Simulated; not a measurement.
# Sb4O8, r2SCAN: a self-consistent calculation at fixed positions

Program: an electronic-structure code (development build), plane waves with its own PAW datasets. The cell is strained, with displaced atoms. It was generated, and needn't be a real material.

## Input

Lengths are in Å, energies in eV and positions fractional. Keys for the starting density, mixing and convergence are left out.

```yaml
crystal:
  lattice:
    - [0.121101, 4.970623, 0.133048]
    - [5.895802, -2.334298, 0.042157]
    - [1.246327, -0.109337, -4.876328]
  atoms:
    - { symbol: Sb, position: [0.470468, 0.498808, 0.000107] }
    - { symbol: Sb, position: [0.016292, 0.501899, 0.511004] }
    - { symbol: Sb, position: [0.279096, 0.999635, 0.759136] }
    - { symbol: Sb, position: [0.705597, 0.003784, 0.230398] }
    - { symbol: O, position: [0.235682, 0.378264, 0.341517] }
    - { symbol: O, position: [0.867425, 0.611381, 0.180954] }
    - { symbol: O, position: [0.759411, 0.619156, 0.674485] }
    - { symbol: O, position: [0.143255, 0.382412, 0.819206] }
    - { symbol: O, position: [0.492784, 0.190934, 0.057377] }
    - { symbol: O, position: [0.312199, 0.815693, 0.444734] }
    - { symbol: O, position: [0.480045, 0.81966, 0.97266] }
    - { symbol: O, position: [0.668732, 0.182663, 0.516609] }
kpoints:
  mp_grid: { grid: [4, 3, 4], shift: [0.5, 0.0, 0.0] }
magnetization:
  spin_polarized: false
scf:
  occupations: { method: cold, width: 0.2498 }
  lower_state_search: "off"
hamiltonian:
  pseudopotentials: { kind: paw }
  xc: r2scan
basis:
  ecutwfc: 500
```

## Result

- Free energy: -30539.2935 eV per cell, -2544.9411 eV per atom (its zero depends on the PAW datasets)
- Energy extrapolated to zero smearing: -30539.2935 eV per cell
- Valence electrons: 108
- k-points at the start of the run: 24
- Spin: not polarised

Electrons near each atom are the smooth valence density's integral over a sphere (radii in Å: Sb 1.40, O 0.95). The spheres may overlap, only waves up to 11 Å⁻¹ are summed, and the values aren't ionic charges.

| Atom | Electrons |
|---|---|
| Sb 1 | 13.98 |
| Sb 2 | 14.56 |
| Sb 3 | 13.28 |
| Sb 4 | 13.52 |
| O 5 | 5.88 |
| O 6 | 5.81 |
| O 7 | 5.77 |
| O 8 | 6.04 |
| O 9 | 5.95 |
| O 10 | 5.83 |
| O 11 | 5.98 |
| O 12 | 5.79 |

Long-wave Fourier components of the smooth valence density, as the integral over the cell of the density times exp(-iG·r), in electrons:

| h k l | d, Å | Re | Im |
|---|---|---|---|
| 0 1 0 | 5.790 | -7.48 | -0.56 |
| 0 0 1 | 4.893 | 1.04 | -1.23 |
| 1 0 0 | 4.664 | -12.4 | -4.80 |
| 1 -1 0 | 4.462 | -13.6 | 1.45 |
| 0 1 1 | 4.255 | 1.65 | -1.17 |
| 1 -1 -1 | 3.550 | 6.91 | -1.06 |
| 1 0 1 | 3.449 | -6.94 | 1.79 |
| 0 1 -1 | 3.372 | 2.61 | 1.75 |
| 1 0 -1 | 3.307 | -36.2 | -3.00 |
| 1 1 0 | 3.141 | -17.3 | 2.83 |
| 1 -1 1 | 3.091 | 32.2 | 3.42 |
| 1 -2 0 | 2.959 | -16.5 | -1.24 |
| 0 2 0 | 2.895 | 23.8 | -0.03 |
| 1 1 1 | 2.850 | 28.2 | -0.24 |

This state isn't known to be the ground state.
